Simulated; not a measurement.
# La4As4Ge, PBE: a self-consistent calculation at fixed positions

Program: an electronic-structure code (development build), plane waves with its own PAW datasets. The cell is a crystal's, with a point defect. It was generated, and needn't be a real material.

## Input

Lengths are in Å, energies in eV and positions fractional. Keys for the starting density, mixing and convergence are left out.

```yaml
crystal:
  lattice:
    - [-3.116825, 3.066983, 6.167513]
    - [3.02189, -3.17366, 6.173383]
    - [3.038353, 3.089317, -0.050403]
  atoms:
    - { symbol: La, position: [0.016888, 0.027658, 0.032209] }
    - { symbol: La, position: [0.020237, 0.503573, 0.502754] }
    - { symbol: La, position: [0.515799, 0.995217, 0.472366] }
    - { symbol: La, position: [0.506335, 0.495694, 0.99696] }
    - { symbol: As, position: [0.258129, 0.266993, 0.98984] }
    - { symbol: As, position: [0.252965, 0.749651, 0.533582] }
    - { symbol: As, position: [0.761449, 0.264904, 0.505882] }
    - { symbol: As, position: [0.762058, 0.728836, 0.981334] }
    - { symbol: Ge, position: [0.10903, 0.615118, 0.018161] }
kpoints:
  mp_grid: { grid: [3, 3, 4], shift: [0.5, 0.5, 0.0] }
magnetization:
  spin_polarized: false
scf:
  occupations: { method: fermi_dirac }
  lower_state_search: "off"
hamiltonian:
  pseudopotentials: { kind: paw }
  xc: pbe
basis:
  ecutwfc: 420
```

## Result

- Free energy: -48727.7642 eV per cell, -5414.1960 eV per atom (its zero depends on the PAW datasets)
- Energy extrapolated to zero smearing: -48727.6845 eV per cell
- Valence electrons: 118
- k-points at the start of the run: 19
- Spin: not polarised

Electrons near each atom are the smooth valence density's integral over a sphere (radii in Å: La 1.40, As 1.40, Ge 1.40). The spheres may overlap, only waves up to 11 Å⁻¹ are summed, and the values aren't ionic charges.

| Atom | Electrons |
|---|---|
| La 1 | 8.23 |
| La 2 | 8.61 |
| La 3 | 8.16 |
| La 4 | 8.28 |
| As 5 | 14.30 |
| As 6 | 14.17 |
| As 7 | 14.18 |
| As 8 | 14.22 |
| Ge 9 | 13.58 |

Long-wave Fourier components of the smooth valence density, as its integral over the cell times exp(-iG·r), in electrons:

| h k l | d, Å | Re | Im |
|---|---|---|---|
| 0 1 0 | 7.142 | -14.6 | 7.20 |
| 1 0 0 | 7.135 | 11.1 | -9.02 |
| 1 1 0 | 6.169 | -2.26 | 10.7 |
| 1 -1 0 | 4.376 | -11.8 | -0.77 |
| 0 0 1 | 4.332 | 11.4 | 1.77 |
| 0 1 -1 | 3.749 | -7.75 | 7.51 |
| 1 2 0 | 3.724 | -3.86 | -12.3 |
| 2 1 0 | 3.721 | 9.45 | 7.67 |
| 1 0 1 | 3.703 | 8.15 | -8.40 |
| 1 0 -1 | 3.703 | 6.99 | -6.25 |
| 0 1 1 | 3.660 | -11.5 | 4.27 |
| 1 1 -1 | 3.584 | -26.6 | 10.0 |
| 0 2 0 | 3.571 | -22.3 | -10.4 |
| 2 0 0 | 3.568 | -22.1 | -9.31 |

This state isn't known to be the ground state.
